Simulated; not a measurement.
# KAg2PS4, r2SCAN: a self-consistent calculation at fixed positions

Program: an electronic-structure code (development build), plane waves with its own PAW datasets. The cell is strained, with displaced atoms. It was generated, and needn't be a real material.

## Input

Lengths are in Å, energies in eV and positions fractional. Keys for the starting density, mixing and convergence are left out.

```yaml
crystal:
  lattice:
    - [-3.624449, 3.380531, 4.338306]
    - [3.358661, -3.301943, 4.058098]
    - [3.519938, 3.197432, -4.274361]
  atoms:
    - { symbol: K, position: [0.494067, 0.476241, 0.949528] }
    - { symbol: Ag, position: [0.736029, 0.235603, 0.488958] }
    - { symbol: Ag, position: [0.279475, 0.768487, 0.535094] }
    - { symbol: P, position: [0.992368, 0.014816, 0.993002] }
    - { symbol: S, position: [0.292579, 0.295142, 0.292639] }
    - { symbol: S, position: [0.647357, 0.050043, 0.977915] }
    - { symbol: S, position: [0.990808, 0.971663, 0.632959] }
    - { symbol: S, position: [0.014771, 0.701301, 0.99114] }
kpoints:
  mp_grid: { grid: [4, 4, 4], shift: [0.5, 0.5, 0.5] }
magnetization:
  spin_polarized: false
scf:
  occupations: { method: fermi_dirac }
  lower_state_search: "off"
hamiltonian:
  pseudopotentials: { kind: paw }
  xc: r2scan
basis:
  ecutwfc: 500
```

## Result

- Free energy: -21135.8233 eV per cell, -2641.9779 eV per atom (its zero depends on the PAW datasets)
- Energy extrapolated to zero smearing: -21135.8233 eV per cell
- Valence electrons: 76
- k-points at the start of the run: 32
- Spin: not polarised

Electrons near each atom are the smooth valence density's integral over a sphere (radii in Å: K 1.40, Ag 1.40, P 1.39, S 1.32). The spheres may overlap, only waves up to 11 Å⁻¹ are summed, and the values aren't ionic charges.

| Atom | Electrons |
|---|---|
| K 1 | 7.83 |
| Ag 2 | 17.91 |
| Ag 3 | 18.09 |
| P 4 | 5.71 |
| S 5 | 5.78 |
| S 6 | 5.43 |
| S 7 | 5.36 |
| S 8 | 5.53 |

Long-wave Fourier components of the smooth valence density, as the integral over the cell of the density times exp(-iG·r), in electrons:

| h k l | d, Å | Re | Im |
|---|---|---|---|
| 1 0 -1 | 5.483 | 0.39 | 1.73 |
| 1 0 0 | 5.218 | -2.93 | -0.77 |
| 0 1 0 | 5.156 | 5.98 | -2.02 |
| 0 1 -1 | 5.130 | 2.80 | -0.71 |
| 1 -1 0 | 4.822 | -18.5 | -1.19 |
| 0 0 1 | 4.679 | -17.1 | 4.51 |
| 1 1 -1 | 4.191 | -25.5 | -1.03 |
| 1 -1 -1 | 3.433 | 27.5 | -0.79 |
| 1 -1 1 | 3.287 | 27.4 | -3.56 |
| 2 0 -1 | 3.256 | 32.8 | -10.8 |
| 1 1 -2 | 3.170 | 34.2 | 8.31 |
| 0 2 -1 | 3.078 | 30.2 | -7.68 |
| 1 1 0 | 3.076 | 30.4 | 6.56 |
| 2 -1 -1 | 2.955 | -4.50 | -4.45 |

This state isn't known to be the ground state.
